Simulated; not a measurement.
# Br6Cr2Rb2, HSE06: a self-consistent calculation at fixed positions

Program: an electronic-structure code (development build), plane waves with its own PAW datasets. The cell is a known structure type with other elements put in, at an estimated volume. It was generated, and needn't be a real material.

## Input

Lengths are in Å, energies in eV and positions fractional. Keys for the starting density, mixing and convergence are left out.

```yaml
crystal:
  lattice:
    - [3.844792, 6.659374, 0.0]
    - [-3.844792, 6.659374, 0.0]
    - [0.0, 0.0, 6.593098]
  atoms:
    - { symbol: Br, position: [0.1614, 0.6772, 0.2715] }
    - { symbol: Br, position: [0.3228, 0.8386, 0.7715] }
    - { symbol: Br, position: [0.1614, 0.1614, 0.2715] }
    - { symbol: Br, position: [0.8386, 0.3228, 0.7715] }
    - { symbol: Br, position: [0.6772, 0.1614, 0.2715] }
    - { symbol: Br, position: [0.8386, 0.8386, 0.7715] }
    - { symbol: Cr, position: [0.0, 0.0, 0.9954] }
    - { symbol: Cr, position: [0.0, 0.0, 0.4954] }
    - { symbol: Rb, position: [0.3333, 0.3334, 0.75] }
    - { symbol: Rb, position: [0.6666, 0.6667, 0.25] }
kpoints:
  mp_grid: { grid: [2, 2, 2], shift: [0, 0, 0] }
magnetization:
  spin_polarized: false
scf:
  occupations: { method: gaussian, width: 0.0227 }
hamiltonian:
  pseudopotentials: { kind: paw }
  xc: hse06
basis:
  ecutwfc: 420
```

## Result

The hybrid ran on the mesh above. Its free energy and density were then corrected to a 3×3×3 mesh, by adding the change that a PBE run showed between the two meshes.

- Free energy: -30011.1680 eV per cell, -3001.1168 eV per atom (its zero depends on the PAW datasets)
- Valence electrons: 88
- k-points at the start of the run: 6
- Spin: not polarised

Electrons near each atom are the smooth valence density's integral over a sphere (radii in Å: Br 1.40, Cr 1.40, Rb 1.40). The spheres may overlap, only waves up to 11 Å⁻¹ are summed, and the values aren't ionic charges.

| Atom | Electrons |
|---|---|
| Br 1 | 6.11 |
| Br 2 | 6.11 |
| Br 3 | 6.11 |
| Br 4 | 6.11 |
| Br 5 | 6.11 |
| Br 6 | 6.11 |
| Cr 7 | 12.84 |
| Cr 8 | 12.84 |
| Rb 9 | 7.42 |
| Rb 10 | 7.42 |

Long-wave Fourier components of the smooth valence density, as the integral over the cell of the density times exp(-iG·r), in electrons:

| h k l | d, Å | Re | Im |
|---|---|---|---|
| 0 1 0 | 6.659 | 25.2 | 0.00 |
| 1 0 0 | 6.659 | 25.2 | 0.00 |
| 1 1 0 | 6.659 | 25.2 | 0.00 |
| 0 1 1 | 4.685 | 2.89 | 1.09 |
| 0 1 -1 | 4.685 | -2.89 | 1.09 |
| 1 0 1 | 4.685 | 2.89 | 1.09 |
| 1 0 -1 | 4.685 | -2.89 | 1.09 |
| 1 1 1 | 4.685 | -2.89 | -1.09 |
| 1 1 -1 | 4.685 | 2.89 | -1.09 |
| 1 -1 0 | 3.845 | 23.6 | 0.01 |
| 1 2 0 | 3.845 | 23.6 | 0.00 |
| 2 1 0 | 3.845 | 23.6 | 0.00 |
| 0 2 0 | 3.330 | 4.81 | 0.00 |
| 2 0 0 | 3.330 | 4.81 | 0.00 |

This state isn't known to be the ground state. Spin polarisation was switched off, and a magnetic state may lie much lower.
